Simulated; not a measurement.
# F6MnSn, r2SCAN: a self-consistent calculation at fixed positions

Program: an electronic-structure code (development build), plane waves with its own PAW datasets. The cell is a known structure type with other elements put in, at an estimated volume. It was generated, and needn't be a real material.

## Input

Lengths are in Å, energies in eV and positions fractional. Keys for the starting density, mixing and convergence are left out.

```yaml
crystal:
  lattice:
    - [5.38143172, 0.0, 0.0]
    - [-2.69071535, 4.66046284, 0.0]
    - [-2.69071535, 1.55348761, 4.78678809]
  atoms:
    - { symbol: F, position: [0.421, 0.981, 0.249] }
    - { symbol: F, position: [0.019, 0.191, 0.249] }
    - { symbol: F, position: [0.809, 0.579, 0.249] }
    - { symbol: F, position: [0.579, 0.019, 0.751] }
    - { symbol: F, position: [0.981, 0.809, 0.751] }
    - { symbol: F, position: [0.191, 0.421, 0.751] }
    - { symbol: Mn, position: [0.5, 0.5, 0.5] }
    - { symbol: Sn, position: [0.0, 0.0, 0.0] }
kpoints:
  mp_grid: { grid: [4, 4, 4], shift: [0.0, 0.0, 0.5] }
magnetization:
  spin_polarized: false
scf:
  occupations: { method: fermi_dirac, width: 0.1325 }
  lower_state_search: "off"
hamiltonian:
  pseudopotentials: { kind: paw }
  xc: r2scan
basis:
  ecutwfc: 500
```

## Result

- Free energy: -14798.9795 eV per cell, -1849.8724 eV per atom (its zero depends on the PAW datasets)
- Energy extrapolated to zero smearing: -14798.8019 eV per cell
- Valence electrons: 71
- k-points at the start of the run: 12
- Spin: not polarised

Electrons near each atom are the smooth valence density's integral over a sphere (radii in Å: F 0.96, Mn 1.40, Sn 1.40). The spheres may overlap, only waves up to 11 Å⁻¹ are summed, and the values aren't ionic charges.

| Atom | Electrons |
|---|---|
| F 1 | 6.68 |
| F 2 | 6.68 |
| F 3 | 6.68 |
| F 4 | 6.68 |
| F 5 | 6.68 |
| F 6 | 6.68 |
| Mn 7 | 13.37 |
| Sn 8 | 12.35 |

Long-wave Fourier components of the smooth valence density, as its integral over the cell times exp(-iG·r), in electrons:

| h k l | d, Å | Re | Im |
|---|---|---|---|
| 0 0 1 | 4.787 | -1.59 | 0.00 |
| 0 1 0 | 4.433 | 4.13 | 0.00 |
| 1 -1 -1 | 4.433 | 4.13 | 0.00 |
| 1 0 0 | 4.433 | 4.13 | 0.00 |
| 0 1 1 | 3.909 | 16.9 | 0.00 |
| 1 0 -1 | 3.909 | 16.9 | 0.00 |
| 1 -1 0 | 3.909 | 16.9 | 0.00 |
| 0 1 -1 | 2.844 | 21.2 | 0.00 |
| 1 0 1 | 2.844 | 21.2 | 0.00 |
| 1 -1 -2 | 2.844 | 21.2 | 0.00 |
| 1 -2 -1 | 2.691 | 3.27 | 0.00 |
| 1 1 0 | 2.691 | 3.27 | 0.00 |
| 2 -1 -1 | 2.691 | 3.27 | 0.00 |
| 0 1 2 | 2.445 | -7.00 | 0.00 |

This state isn't known to be the ground state.
